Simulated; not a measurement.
# Cl2Ni2, a composed functional: a self-consistent calculation at fixed positions

Program: an electronic-structure code (development build), plane waves with its own PAW datasets. The cell is a known structure type with other elements put in, at an estimated volume. It was generated, and needn't be a real material.

## Input

Lengths are in Å, energies in eV and positions fractional. Keys for the starting density, mixing and convergence are left out.

```yaml
crystal:
  lattice:
    - [1.888174, 3.27041, 0.0]
    - [-1.888174, 3.27041, 0.0]
    - [0.0, 0.0, 5.158612]
  atoms:
    - { symbol: Cl, position: [0.0, 0.0, 0.0] }
    - { symbol: Cl, position: [0.0, 0.0, 0.5] }
    - { symbol: Ni, position: [0.3333, 0.3334, 0.25] }
    - { symbol: Ni, position: [0.6666, 0.6667, 0.75] }
kpoints:
  mp_grid: { grid: [4, 4, 2], shift: [0, 0, 0] }
magnetization:
  spin_polarized: false
scf:
  occupations: { method: gaussian, width: 0.1639 }
hamiltonian:
  pseudopotentials: { kind: paw }
  xc: { exchange: pbe, correlation: pbe, exx: { coeff: 0.157 } }
basis:
  ecutwfc: 420
```

## Result

The hybrid ran on the mesh above. Its free energy and density were then corrected to a 6×6×4 mesh, by adding the change that a PBE run showed between the two meshes.

- Free energy: -13834.1766 eV per cell, -3458.5442 eV per atom (its zero depends on the PAW datasets)
- Valence electrons: 50
- k-points at the start of the run: 14
- Spin: not polarised

Electrons near each atom are the smooth valence density's integral over a sphere (radii in Å: Cl 1.28, Ni 1.38). The spheres may overlap, only waves up to 11 Å⁻¹ are summed, and the values aren't ionic charges.

| Atom | Electrons |
|---|---|
| Cl 1 | 6.32 |
| Cl 2 | 6.32 |
| Ni 3 | 17.31 |
| Ni 4 | 17.31 |

Long-wave Fourier components of the smooth valence density, as its integral over the cell times exp(-iG·r), in electrons:

| h k l | d, Å | Re | Im |
|---|---|---|---|
| 0 1 0 | 3.270 | -6.47 | 0.00 |
| 1 0 0 | 3.270 | -6.47 | 0.00 |
| 1 1 0 | 3.270 | -6.46 | 0.00 |
| 0 1 1 | 2.762 | -22.7 | 0.01 |
| 0 1 -1 | 2.762 | 22.7 | -0.01 |
| 1 0 1 | 2.762 | -22.7 | -0.01 |
| 1 0 -1 | 2.762 | 22.7 | 0.01 |
| 1 1 1 | 2.762 | 22.7 | 0.00 |
| 1 1 -1 | 2.762 | -22.7 | 0.00 |
| 0 0 2 | 2.579 | -19.9 | 0.00 |
| 0 1 2 | 2.025 | 13.7 | 0.00 |
| 0 1 -2 | 2.025 | 13.7 | 0.00 |
| 1 0 2 | 2.025 | 13.7 | 0.00 |
| 1 0 -2 | 2.025 | 13.7 | 0.00 |

This state isn't known to be the ground state.
